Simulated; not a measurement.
# Na2MgC2O6, r2SCAN: a self-consistent calculation at fixed positions

Program: an electronic-structure code (development build), plane waves with its own PAW datasets. The cell is strained, with displaced atoms. It was generated, and needn't be a real material.

## Input

Lengths are in Å, energies in eV and positions fractional. Keys for the starting density, mixing and convergence are left out.

```yaml
crystal:
  lattice:
    - [2.560906, 4.114965, 0.068563]
    - [-2.571968, 4.121352, -0.0182]
    - [0.099712, -2.713255, 5.553543]
  atoms:
    - { symbol: Na, position: [0.181995, 0.235776, 0.609465] }
    - { symbol: Na, position: [0.776517, 0.808491, 0.421272] }
    - { symbol: Mg, position: [0.000807, 0.022808, 0.006144] }
    - { symbol: C, position: [0.593195, 0.585638, 0.780828] }
    - { symbol: C, position: [0.431662, 0.386556, 0.232558] }
    - { symbol: O, position: [0.821807, 0.270065, 0.75951] }
    - { symbol: O, position: [0.679768, 0.816848, 0.758406] }
    - { symbol: O, position: [0.280154, 0.654894, 0.769808] }
    - { symbol: O, position: [0.211245, 0.71019, 0.222704] }
    - { symbol: O, position: [0.322156, 0.191715, 0.270108] }
    - { symbol: O, position: [0.7169, 0.345396, 0.266666] }
kpoints:
  mp_grid: { grid: [4, 4, 3], shift: [0.5, 0.0, 0.5] }
magnetization:
  spin_polarized: false
scf:
  occupations: { method: fermi_dirac }
  lower_state_search: "off"
hamiltonian:
  pseudopotentials: { kind: paw }
  xc: r2scan
basis:
  ecutwfc: 500
```

## Result

- Free energy: -8822.3179 eV per cell, -802.0289 eV per atom (its zero depends on the PAW datasets)
- Energy extrapolated to zero smearing: -8822.3179 eV per cell
- Valence electrons: 72
- k-points at the start of the run: 24
- Spin: not polarised

Electrons near each atom are the smooth valence density's integral over a sphere (radii in Å: Na 1.40, Mg 1.40, C 1.06, O 0.95). The spheres may overlap, only waves up to 11 Å⁻¹ are summed, and the values aren't ionic charges.

| Atom | Electrons |
|---|---|
| Na 1 | 8.57 |
| Na 2 | 8.45 |
| Mg 3 | 9.58 |
| C 4 | 4.66 |
| C 5 | 5.15 |
| O 6 | 5.83 |
| O 7 | 5.81 |
| O 8 | 5.85 |
| O 9 | 5.76 |
| O 10 | 5.87 |
| O 11 | 6.03 |

Long-wave Fourier components of the smooth valence density, as the integral over the cell of the density times exp(-iG·r), in electrons:

| h k l | d, Å | Re | Im |
|---|---|---|---|
| 0 0 1 | 5.568 | -2.61 | 0.97 |
| 1 0 0 | 4.245 | 4.69 | 0.44 |
| 0 1 0 | 4.196 | 3.15 | -2.14 |
| 1 1 -1 | 3.987 | 9.78 | 0.44 |
| 0 1 -1 | 3.902 | 6.67 | 1.43 |
| 1 0 -1 | 3.803 | 7.69 | -4.39 |
| 1 1 0 | 3.711 | 4.98 | -0.92 |
| 1 0 1 | 3.067 | 1.32 | 0.33 |
| 0 1 1 | 2.982 | 1.62 | 0.38 |
| 1 1 -2 | 2.915 | -1.12 | 0.28 |
| 0 0 2 | 2.784 | -16.9 | 1.36 |
| 0 1 -2 | 2.681 | 23.1 | 1.36 |
| 1 1 1 | 2.610 | 24.7 | -2.37 |
| 1 0 -2 | 2.605 | 25.1 | 5.50 |

This state isn't known to be the ground state.
